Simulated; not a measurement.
# VLiK2F6, r2SCAN: a self-consistent calculation at fixed positions

Program: an electronic-structure code (development build), plane waves with its own PAW datasets. The cell is a known structure type with other elements put in, at an estimated volume. It was generated, and needn't be a real material.

## Input

Lengths are in Å, energies in eV and positions fractional. Keys for the starting density, mixing and convergence are left out.

```yaml
crystal:
  lattice:
    - [0.0, 4.00789629, 4.00789629]
    - [4.00789629, 0.0, 4.00789629]
    - [4.00789629, 4.00789629, 0.0]
  atoms:
    - { symbol: V, position: [0.0, 0.0, 0.0], spin: 2.0 }
    - { symbol: Li, position: [0.5, 0.5, 0.5] }
    - { symbol: K, position: [0.25, 0.25, 0.25] }
    - { symbol: K, position: [0.75, 0.75, 0.75] }
    - { symbol: F, position: [0.75574514, 0.24425486, 0.24425486] }
    - { symbol: F, position: [0.24425486, 0.75574514, 0.75574514] }
    - { symbol: F, position: [0.24425486, 0.75574514, 0.24425486] }
    - { symbol: F, position: [0.75574514, 0.24425486, 0.75574514] }
    - { symbol: F, position: [0.24425486, 0.24425486, 0.75574514] }
    - { symbol: F, position: [0.75574514, 0.75574514, 0.24425486] }
kpoints:
  mp_grid: { grid: [4, 4, 4], shift: [0.0, 0.0, 0.0] }
magnetization:
  spin_polarized: true
scf:
  occupations: { method: fermi_dirac, width: 0.0101 }
hamiltonian:
  pseudopotentials: { kind: paw }
  xc: r2scan
basis:
  ecutwfc: 500
```

## Result

- Free energy: -11080.8176 eV per cell, -1108.0818 eV per atom (its zero depends on the PAW datasets)
- Energy extrapolated to zero smearing: -11080.8176 eV per cell
- Valence electrons: 76
- k-points at the start of the run: 36 (the crystal's symmetry wasn't imposed)
- Spin: collinear
- Total spin moment of the cell: about 2.0 μB

Electrons near each atom are the smooth valence density's integral over a sphere (radii in Å: V 1.40, Li 1.40, K 1.40, F 0.96). The spheres may overlap, only waves up to 11 Å⁻¹ are summed, and the values aren't ionic charges. The spin moments are the program's own, from other spheres that don't overlap.

| Atom | Electrons | Spin moment, μB |
|---|---|---|
| V 1 | 12.81 | 1.54 |
| Li 2 | 3.27 | 0.00 |
| K 3 | 7.84 | 0.00 |
| K 4 | 7.84 | 0.00 |
| F 5 | 6.76 | 0.01 |
| F 6 | 6.76 | 0.01 |
| F 7 | 6.76 | 0.01 |
| F 8 | 6.76 | 0.01 |
| F 9 | 6.76 | 0.01 |
| F 10 | 6.76 | 0.01 |

Long-wave Fourier components of the smooth valence density, as its integral over the cell times exp(-iG·r), in electrons:

| h k l | d, Å | Re | Im |
|---|---|---|---|
| 0 0 1 | 4.628 | 9.36 | 0.00 |
| 0 1 0 | 4.628 | 9.36 | 0.00 |
| 1 0 0 | 4.628 | 9.36 | 0.00 |
| 1 1 1 | 4.628 | 9.39 | 0.00 |
| 0 1 1 | 4.008 | 11.7 | 0.00 |
| 1 0 1 | 4.008 | 11.7 | 0.00 |
| 1 1 0 | 4.008 | 11.7 | 0.00 |
| 0 1 -1 | 2.834 | 8.51 | 0.00 |
| 1 0 -1 | 2.834 | 8.51 | 0.00 |
| 1 1 2 | 2.834 | 8.61 | 0.00 |
| 1 2 1 | 2.834 | 8.61 | 0.00 |
| 1 -1 0 | 2.834 | 8.51 | 0.00 |
| 2 1 1 | 2.834 | 8.61 | 0.00 |
| 0 1 2 | 2.417 | 4.96 | 0.00 |

This state isn't known to be the ground state.
